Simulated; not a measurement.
# Cl4Sb2Ag2S2, PBE: a self-consistent calculation at fixed positions

Program: an electronic-structure code (development build), plane waves with its own PAW datasets. The cell is a known structure type with other elements put in, then strained and with its atoms displaced. It was generated, and needn't be a real material.

## Input

Lengths are in Å, energies in eV and positions fractional. Keys for the starting density, mixing and convergence are left out.

```yaml
crystal:
  lattice:
    - [4.025962, -0.015574, -0.052551]
    - [2.039869, -6.82748, -0.005173]
    - [0.116774, 0.027159, -8.775675]
  atoms:
    - { symbol: Cl, position: [0.335317, 0.28962, 0.455921] }
    - { symbol: Cl, position: [0.645328, 0.700662, 0.96429] }
    - { symbol: Cl, position: [0.609719, 0.701811, 0.558607] }
    - { symbol: Cl, position: [0.310256, 0.278119, 0.064496] }
    - { symbol: Sb, position: [0.276958, 0.451887, 0.756656] }
    - { symbol: Sb, position: [0.670301, 0.583536, 0.256201] }
    - { symbol: Ag, position: [0.965807, 0.996759, 0.488029] }
    - { symbol: Ag, position: [0.958589, 0.010609, 0.01253] }
    - { symbol: S, position: [0.910609, 0.160164, 0.71905] }
    - { symbol: S, position: [0.054807, 0.848726, 0.243383] }
kpoints:
  mp_grid: { grid: [5, 3, 2], shift: [0.0, 0.5, 0.0] }
magnetization:
  spin_polarized: false
scf:
  occupations: { method: cold, width: 0.0105 }
  lower_state_search: "off"
hamiltonian:
  pseudopotentials: { kind: paw }
  xc: pbe
basis:
  ecutwfc: 420
```

## Result

- Free energy: -34276.0897 eV per cell, -3427.6090 eV per atom (its zero depends on the PAW datasets)
- Energy extrapolated to zero smearing: -34276.0897 eV per cell
- Valence electrons: 108
- k-points at the start of the run: 16
- Spin: not polarised

Electrons near each atom are the smooth valence density's integral over a sphere (radii in Å: Cl 1.28, Sb 1.40, Ag 1.40, S 1.32). The spheres may overlap, only waves up to 11 Å⁻¹ are summed, and the values aren't ionic charges.

| Atom | Electrons |
|---|---|
| Cl 1 | 6.16 |
| Cl 2 | 6.17 |
| Cl 3 | 6.16 |
| Cl 4 | 6.16 |
| Sb 5 | 12.63 |
| Sb 6 | 12.73 |
| Ag 7 | 18.13 |
| Ag 8 | 18.01 |
| S 9 | 5.24 |
| S 10 | 5.41 |

Long-wave Fourier components of the smooth valence density, as its integral over the cell times exp(-iG·r), in electrons:

| h k l | d, Å | Re | Im |
|---|---|---|---|
| 0 0 1 | 8.773 | -0.81 | -3.41 |
| 0 1 0 | 6.819 | 10.3 | 1.30 |
| 0 1 -1 | 5.401 | -10.6 | 3.54 |
| 0 1 1 | 5.368 | 10.3 | -4.55 |
| 0 0 2 | 4.387 | 16.8 | -2.41 |
| 1 1 0 | 3.869 | 21.7 | 4.28 |
| 1 0 0 | 3.852 | 17.8 | 4.78 |
| 0 1 -2 | 3.700 | 40.3 | -0.36 |
| 0 1 2 | 3.679 | 38.1 | -4.64 |
| 1 1 1 | 3.571 | -13.6 | -1.83 |
| 1 0 1 | 3.563 | 12.4 | 0.17 |
| 1 1 -1 | 3.509 | 10.2 | 1.84 |
| 1 0 -1 | 3.492 | -10.8 | 0.07 |
| 0 2 0 | 3.410 | 23.3 | -5.29 |

This state isn't known to be the ground state.
